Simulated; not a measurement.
# Pt3La3Lu3, r2SCAN: a self-consistent calculation at fixed positions

Program: an electronic-structure code (development build), plane waves with its own PAW datasets. The cell is a known structure type with other elements put in, at an estimated volume. It was generated, and needn't be a real material.

## Input

Lengths are in Å, energies in eV and positions fractional. Keys for the starting density, mixing and convergence are left out.

```yaml
crystal:
  lattice:
    - [7.912859, 0.0, 0.0]
    - [-3.956429, 6.852742, 0.0]
    - [0.0, 0.0, 4.33697]
  atoms:
    - { symbol: Pt, position: [0.0, 0.0, 0.0] }
    - { symbol: La, position: [0.41444, 0.0, 0.0] }
    - { symbol: La, position: [0.58556, 0.58556, 0.0] }
    - { symbol: La, position: [0.0, 0.41444, 0.0] }
    - { symbol: Lu, position: [0.7612, 0.0, 0.5] }
    - { symbol: Lu, position: [0.2388, 0.2388, 0.5] }
    - { symbol: Lu, position: [0.0, 0.7612, 0.5] }
    - { symbol: Pt, position: [0.6667, 0.3333, 0.5] }
    - { symbol: Pt, position: [0.3333, 0.6667, 0.5] }
kpoints:
  mp_grid: { grid: [3, 3, 4], shift: [0.0, 0.0, 0.5] }
magnetization:
  spin_polarized: false
scf:
  occupations: { method: cold, width: 0.0496 }
  lower_state_search: "off"
hamiltonian:
  pseudopotentials: { kind: paw }
  xc: r2scan
basis:
  ecutwfc: 500
```

## Result

- Free energy: -100643.3219 eV per cell, -11182.5913 eV per atom (its zero depends on the PAW datasets)
- Energy extrapolated to zero smearing: -100643.3222 eV per cell
- Valence electrons: 162
- k-points at the start of the run: 8
- Spin: not polarised

Electrons near each atom are the smooth valence density's integral over a sphere (radii in Å: Pt 1.40, La 1.40, Lu 1.40). The spheres may overlap, only waves up to 11 Å⁻¹ are summed, and the values aren't ionic charges.

| Atom | Electrons |
|---|---|
| Pt 1 | 17.11 |
| La 2 | 8.21 |
| La 3 | 8.21 |
| La 4 | 8.21 |
| Lu 5 | 22.93 |
| Lu 6 | 22.93 |
| Lu 7 | 22.93 |
| Pt 8 | 16.99 |
| Pt 9 | 16.99 |

Long-wave Fourier components of the smooth valence density, as its integral over the cell times exp(-iG·r), in electrons:

| h k l | d, Å | Re | Im |
|---|---|---|---|
| 0 1 0 | 6.853 | 19.8 | 0.00 |
| 1 0 0 | 6.853 | 19.8 | 0.00 |
| 1 -1 0 | 6.853 | 19.8 | 0.00 |
| 0 0 1 | 4.337 | -56.0 | 0.00 |
| 1 1 0 | 3.956 | 16.4 | 25.2 |
| 1 -2 0 | 3.956 | 16.4 | 25.2 |
| 2 -1 0 | 3.956 | 16.4 | -25.2 |
| 0 1 1 | 3.665 | 0.13 | 0.00 |
| 0 1 -1 | 3.665 | 0.13 | 0.00 |
| 1 0 1 | 3.665 | 0.13 | 0.00 |
| 1 0 -1 | 3.665 | 0.13 | 0.00 |
| 1 -1 1 | 3.665 | 0.14 | 0.00 |
| 1 -1 -1 | 3.665 | 0.14 | 0.00 |
| 0 2 0 | 3.426 | -8.49 | 0.00 |

This state isn't known to be the ground state.
